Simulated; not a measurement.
# Sn2ZnNa6, PBE with spin-orbit coupling: a self-consistent calculation at fixed positions

Program: an electronic-structure code (development build), plane waves with its own PAW datasets. The cell is strained, with displaced atoms. It was generated, and needn't be a real material.

## Input

Lengths are in Å, energies in eV and positions fractional. Keys for the starting density, mixing and convergence are left out.

```yaml
crystal:
  lattice:
    - [-0.002066, 5.649428, 0.006823]
    - [5.181289, -2.826615, -0.005524]
    - [1.348471, -0.011992, -9.557275]
  atoms:
    - { symbol: Sn, position: [0.168934, 0.354107, 0.732369] }
    - { symbol: Sn, position: [0.846533, 0.750128, 0.233577] }
    - { symbol: Zn, position: [0.027507, 0.043507, 0.995341] }
    - { symbol: Na, position: [0.434225, 0.943656, 0.726595] }
    - { symbol: Na, position: [0.541347, 0.06722, 0.284131] }
    - { symbol: Na, position: [0.268794, 0.582701, 0.073829] }
    - { symbol: Na, position: [0.682169, 0.411616, 0.937499] }
    - { symbol: Na, position: [0.156072, 0.340424, 0.41954] }
    - { symbol: Na, position: [0.804765, 0.645794, 0.612268] }
kpoints:
  mp_grid: { grid: [4, 4, 2], shift: [0.0, 0.5, 0.5] }
magnetization:
  noncollinear: true
  spin_orbit: true
scf:
  occupations: { method: gaussian, width: 0.0463 }
hamiltonian:
  pseudopotentials: { kind: paw_fr }
  xc: pbe
basis:
  ecutwfc: 420
```

## Result

- Free energy: -24291.6680 eV per cell, -2699.0742 eV per atom (its zero depends on the PAW datasets)
- Energy extrapolated to zero smearing: -24291.6679 eV per cell
- Valence electrons: 94
- k-points at the start of the run: 16
- Spin: spinor wavefunctions, with every site's spin moment under 0.01 μB

Electrons near each atom are the smooth valence density's integral over a sphere (radii in Å: Sn 1.40, Zn 1.40, Na 1.40). The spheres may overlap, only waves up to 11 Å⁻¹ are summed, and the values aren't ionic charges.

| Atom | Electrons |
|---|---|
| Sn 1 | 12.21 |
| Sn 2 | 12.23 |
| Zn 3 | 11.08 |
| Na 4 | 8.24 |
| Na 5 | 8.22 |
| Na 6 | 8.24 |
| Na 7 | 8.23 |
| Na 8 | 8.21 |
| Na 9 | 8.21 |

Long-wave Fourier components of the smooth valence density, as its integral over the cell times exp(-iG·r), in electrons:

| h k l | d, Å | Re | Im |
|---|---|---|---|
| 0 0 1 | 9.557 | 9.90 | 1.30 |
| 0 1 0 | 5.129 | -4.93 | -1.55 |
| 1 -1 0 | 4.949 | 12.0 | 3.33 |
| 1 0 0 | 4.948 | 10.4 | -3.28 |
| 0 1 1 | 4.809 | 13.6 | -6.42 |
| 0 0 2 | 4.778 | -10.7 | -5.02 |
| 1 -1 -1 | 4.526 | 7.10 | 0.00 |
| 1 0 1 | 4.516 | 12.7 | -1.53 |
| 1 0 -1 | 4.281 | -6.05 | 1.44 |
| 0 1 -1 | 4.277 | -6.58 | 6.68 |
| 1 -1 1 | 4.275 | 0.66 | -4.49 |
| 0 1 2 | 3.770 | 10.1 | -2.75 |
| 1 -1 -2 | 3.564 | 11.1 | 3.16 |
| 1 0 2 | 3.555 | 11.4 | -4.71 |

This state isn't known to be the ground state.
